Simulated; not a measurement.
# Pr2Y3Zn6, PBE: a self-consistent calculation at fixed positions

Program: an electronic-structure code (development build), plane waves with its own PAW datasets. The cell is a known structure type with other elements put in, then strained and with its atoms displaced. It was generated, and needn't be a real material.

## Input

Lengths are in Å, energies in eV and positions fractional. Keys for the starting density, mixing and convergence are left out.

```yaml
crystal:
  lattice:
    - [7.857986, 0.003329, 0.024797]
    - [-3.926109, 6.828701, -0.020545]
    - [0.013277, -0.005037, 4.216657]
  atoms:
    - { symbol: Pr, position: [0.342729, 0.6804, 0.023567] }
    - { symbol: Pr, position: [0.665444, 0.326917, 0.974472] }
    - { symbol: "Y", position: [0.375003, 0.005476, 0.517317] }
    - { symbol: "Y", position: [0.610265, 0.615914, 0.505126] }
    - { symbol: "Y", position: [0.992253, 0.385801, 0.535167] }
    - { symbol: Zn, position: [0.70471, 0.007497, 0.478534] }
    - { symbol: Zn, position: [0.276008, 0.291135, 0.50025] }
    - { symbol: Zn, position: [0.008094, 0.693288, 0.526425] }
    - { symbol: Zn, position: [0.186584, 0.002708, 0.016541] }
    - { symbol: Zn, position: [0.810866, 0.804226, 0.000187] }
    - { symbol: Zn, position: [0.009232, 0.202363, 0.002633] }
kpoints:
  mp_grid: { grid: [3, 3, 4], shift: [0.0, 0.5, 0.5] }
magnetization:
  spin_polarized: false
scf:
  occupations: { method: fermi_dirac }
  lower_state_search: "off"
hamiltonian:
  pseudopotentials: { kind: paw }
  xc: pbe
basis:
  ecutwfc: 420
```

## Result

- Free energy: -45324.9025 eV per cell, -4120.4457 eV per atom (its zero depends on the PAW datasets)
- Energy extrapolated to zero smearing: -45324.4004 eV per cell
- Valence electrons: 131
- k-points at the start of the run: 18
- Spin: not polarised

Electrons near each atom are the smooth valence density's integral over a sphere (radii in Å: Pr 1.40, Y 1.40, Zn 1.40). The spheres may overlap, only waves up to 11 Å⁻¹ are summed, and the values aren't ionic charges.

| Atom | Electrons |
|---|---|
| Pr 1 | 10.51 |
| Pr 2 | 10.54 |
| Y 3 | 9.34 |
| Y 4 | 9.23 |
| Y 5 | 9.38 |
| Zn 6 | 11.38 |
| Zn 7 | 11.39 |
| Zn 8 | 11.48 |
| Zn 9 | 11.49 |
| Zn 10 | 11.42 |
| Zn 11 | 11.46 |

Long-wave Fourier components of the smooth valence density, as its integral over the cell times exp(-iG·r), in electrons:

| h k l | d, Å | Re | Im |
|---|---|---|---|
| 0 1 0 | 6.830 | 8.15 | -1.22 |
| 1 0 0 | 6.814 | 9.78 | -1.33 |
| 1 -1 0 | 6.809 | 6.70 | 0.47 |
| 0 0 1 | 4.217 | -5.35 | 1.86 |
| 1 1 0 | 3.941 | -9.04 | -6.51 |
| 1 -2 0 | 3.938 | -7.58 | -3.88 |
| 2 -1 0 | 3.929 | -7.55 | 1.45 |
| 1 -1 1 | 3.596 | 12.5 | -2.80 |
| 1 0 1 | 3.592 | 5.92 | 2.78 |
| 0 1 -1 | 3.592 | 7.26 | 4.19 |
| 0 1 1 | 3.584 | 9.53 | -2.60 |
| 1 0 -1 | 3.579 | 8.23 | -1.45 |
| 1 -1 -1 | 3.574 | 5.87 | 1.30 |
| 0 2 0 | 3.415 | -11.6 | -2.05 |

This state isn't known to be the ground state.
